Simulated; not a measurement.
# SrO2, PBE: a self-consistent calculation at fixed positions

Program: an electronic-structure code (development build), plane waves with its own PAW datasets. The cell is a known structure type with other elements put in, then strained and with its atoms displaced. It was generated, and needn't be a real material.

## Input

Lengths are in Å, energies in eV and positions fractional. Keys for the starting density, mixing and convergence are left out.

```yaml
crystal:
  lattice:
    - [0.021719, 2.740636, 2.750872]
    - [2.728728, 0.071606, 2.700985]
    - [2.863876, 2.825896, -0.063542]
  atoms:
    - { symbol: Sr, position: [0.027207, 0.991034, 0.981296] }
    - { symbol: O, position: [0.278801, 0.222287, 0.252936] }
    - { symbol: O, position: [0.770721, 0.778534, 0.75492] }
kpoints:
  mp_grid: { grid: [6, 6, 6], shift: [0.5, 0.0, 0.0] }
magnetization:
  spin_polarized: false
scf:
  occupations: { method: fermi_dirac }
  lower_state_search: "off"
hamiltonian:
  pseudopotentials: { kind: paw }
  xc: pbe
basis:
  ecutwfc: 420
```

## Result

- Free energy: -4677.1445 eV per cell, -1559.0482 eV per atom (its zero depends on the PAW datasets)
- Energy extrapolated to zero smearing: -4677.0462 eV per cell
- Valence electrons: 22
- k-points at the start of the run: 108
- Spin: not polarised

Electrons near each atom are the smooth valence density's integral over a sphere (radii in Å: Sr 1.40, O 0.95). The spheres may overlap, only waves up to 11 Å⁻¹ are summed, and the values aren't ionic charges.

| Atom | Electrons |
|---|---|
| Sr 1 | 8.38 |
| O 2 | 5.45 |
| O 3 | 5.46 |

Long-wave Fourier components of the smooth valence density, as its integral over the cell times exp(-iG·r), in electrons:

| h k l | d, Å | Re | Im |
|---|---|---|---|
| 0 0 1 | 3.299 | 5.29 | 0.62 |
| 1 1 1 | 3.201 | 3.66 | 0.27 |
| 1 0 0 | 3.167 | 4.73 | -0.82 |
| 0 1 0 | 3.092 | 6.49 | 0.27 |
| 0 1 1 | 2.780 | -4.04 | 0.96 |
| 1 1 0 | 2.756 | -3.96 | 0.81 |
| 1 0 1 | 2.744 | -3.98 | 1.27 |
| 1 1 2 | 2.011 | 8.10 | -0.94 |
| 1 0 -1 | 1.998 | 8.09 | -1.43 |
| 0 1 -1 | 1.948 | 7.77 | -0.01 |
| 2 1 1 | 1.941 | 7.42 | -2.23 |
| 1 2 1 | 1.919 | 7.23 | -0.85 |
| 1 -1 0 | 1.900 | 7.25 | -1.27 |
| 0 1 2 | 1.720 | 0.51 | 0.44 |

This state isn't known to be the ground state.
